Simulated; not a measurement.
# Zn2CaSSb, a composed functional: a self-consistent calculation at fixed positions

Program: an electronic-structure code (development build), plane waves with its own PAW datasets. The cell is a crystal's, with a point defect. It was generated, and needn't be a real material.

## Input

Lengths are in Å, energies in eV and positions fractional. Keys for the starting density, mixing and convergence are left out.

```yaml
crystal:
  lattice:
    - [4.472099, -0.000143, 0.005236]
    - [-2.236173, 3.874443, -0.008821]
    - [0.0088, -0.012038, 7.531588]
  atoms:
    - { symbol: Zn, position: [0.328875, 0.664657, 0.624793] }
    - { symbol: Zn, position: [0.668167, 0.352598, 0.38483] }
    - { symbol: Ca, position: [0.014087, 0.014826, 3.7e-05] }
    - { symbol: S, position: [0.341336, 0.662908, 0.281149] }
    - { symbol: Sb, position: [0.692056, 0.336442, 0.745287] }
kpoints:
  mp_grid: { grid: [5, 5, 3], shift: [0.0, 0.0, 0.5] }
magnetization:
  spin_polarized: false
scf:
  occupations: { method: fermi_dirac }
  lower_state_search: "off"
hamiltonian:
  pseudopotentials: { kind: paw }
  xc: { exchange: pbe, correlation: pbe }
basis:
  ecutwfc: 420
```

## Result

- Free energy: -15843.8314 eV per cell, -3168.7663 eV per atom (its zero depends on the PAW datasets)
- Energy extrapolated to zero smearing: -15843.8053 eV per cell
- Valence electrons: 55
- k-points at the start of the run: 38
- Spin: not polarised

Electrons near each atom are the smooth valence density's integral over a sphere (radii in Å: Zn 1.40, Ca 1.40, S 1.32, Sb 1.40). The spheres may overlap, only waves up to 11 Å⁻¹ are summed, and the values aren't ionic charges.

| Atom | Electrons |
|---|---|
| Zn 1 | 11.16 |
| Zn 2 | 11.05 |
| Ca 3 | 8.33 |
| S 4 | 5.19 |
| Sb 5 | 13.26 |

Long-wave Fourier components of the smooth valence density, as its integral over the cell times exp(-iG·r), in electrons:

| h k l | d, Å | Re | Im |
|---|---|---|---|
| 0 0 1 | 7.532 | -8.98 | 8.91 |
| 0 1 0 | 3.874 | -11.4 | -6.08 |
| 1 -1 0 | 3.873 | -10.2 | -5.62 |
| 1 0 0 | 3.873 | -8.35 | 6.24 |
| 0 0 2 | 3.766 | -6.21 | 0.73 |
| 0 1 -1 | 3.450 | 13.0 | 2.18 |
| 1 -1 1 | 3.450 | 12.3 | -5.19 |
| 1 0 1 | 3.445 | 11.8 | -2.44 |
| 1 0 -1 | 3.444 | 14.0 | 1.33 |
| 0 1 1 | 3.441 | 14.8 | -4.07 |
| 1 -1 -1 | 3.439 | 12.8 | 6.00 |
| 1 -1 2 | 2.705 | 23.4 | 4.53 |
| 0 1 -2 | 2.705 | -2.31 | 4.78 |
| 1 0 2 | 2.701 | -4.15 | -5.82 |

This state isn't known to be the ground state.
